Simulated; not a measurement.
# EuInAg2, PBE: a self-consistent calculation at fixed positions

Program: an electronic-structure code (development build), plane waves with its own PAW datasets. The cell is a known structure type with other elements put in, then strained and with its atoms displaced. It was generated, and needn't be a real material.

## Input

Lengths are in Å, energies in eV and positions fractional. Keys for the starting density, mixing and convergence are left out.

```yaml
crystal:
  lattice:
    - [-0.056751, 3.594128, 3.593424]
    - [3.475427, 0.003409, 3.533264]
    - [3.489847, 3.548388, -0.011012]
  atoms:
    - { symbol: Eu, position: [0.488346, 0.491489, 0.476767] }
    - { symbol: In, position: [0.037882, 0.054125, 0.978231] }
    - { symbol: Ag, position: [0.205016, 0.242454, 0.22643] }
    - { symbol: Ag, position: [0.763528, 0.713763, 0.723936] }
kpoints:
  mp_grid: { grid: [4, 5, 5], shift: [0.5, 0.5, 0.0] }
magnetization:
  spin_polarized: false
scf:
  occupations: { method: fermi_dirac, width: 0.1236 }
  lower_state_search: "off"
hamiltonian:
  pseudopotentials: { kind: paw }
  xc: pbe
basis:
  ecutwfc: 420
```

## Result

- Free energy: -29539.5881 eV per cell, -7384.8970 eV per atom (its zero depends on the PAW datasets)
- Energy extrapolated to zero smearing: -29539.0081 eV per cell
- Valence electrons: 68
- k-points at the start of the run: 50
- Spin: not polarised

Electrons near each atom are the smooth valence density's integral over a sphere (radii in Å: Eu 1.40, In 1.40, Ag 1.40). The spheres may overlap, only waves up to 11 Å⁻¹ are summed, and the values aren't ionic charges.

| Atom | Electrons |
|---|---|
| Eu 1 | 14.78 |
| In 2 | 11.58 |
| Ag 3 | 18.18 |
| Ag 4 | 18.11 |

Long-wave Fourier components of the smooth valence density, as its integral over the cell times exp(-iG·r), in electrons:

| h k l | d, Å | Re | Im |
|---|---|---|---|
| 1 0 0 | 4.161 | 2.66 | -2.59 |
| 0 0 1 | 4.091 | -2.79 | -0.49 |
| 1 1 1 | 4.073 | -5.44 | -8.27 |
| 0 1 0 | 4.069 | -5.80 | -4.16 |
| 1 0 1 | 3.569 | -7.48 | -5.48 |
| 1 1 0 | 3.568 | -9.11 | -9.92 |
| 0 1 1 | 3.510 | -7.56 | -7.63 |
| 2 1 1 | 2.541 | 31.2 | 8.74 |
| 1 0 -1 | 2.528 | 35.3 | -4.12 |
| 1 -1 0 | 2.518 | 35.2 | -0.02 |
| 0 1 -1 | 2.506 | 35.1 | -4.00 |
| 1 1 2 | 2.488 | 31.5 | 12.6 |
| 1 2 1 | 2.478 | 30.3 | 9.03 |
| 2 1 0 | 2.171 | -7.76 | -6.87 |

This state isn't known to be the ground state.
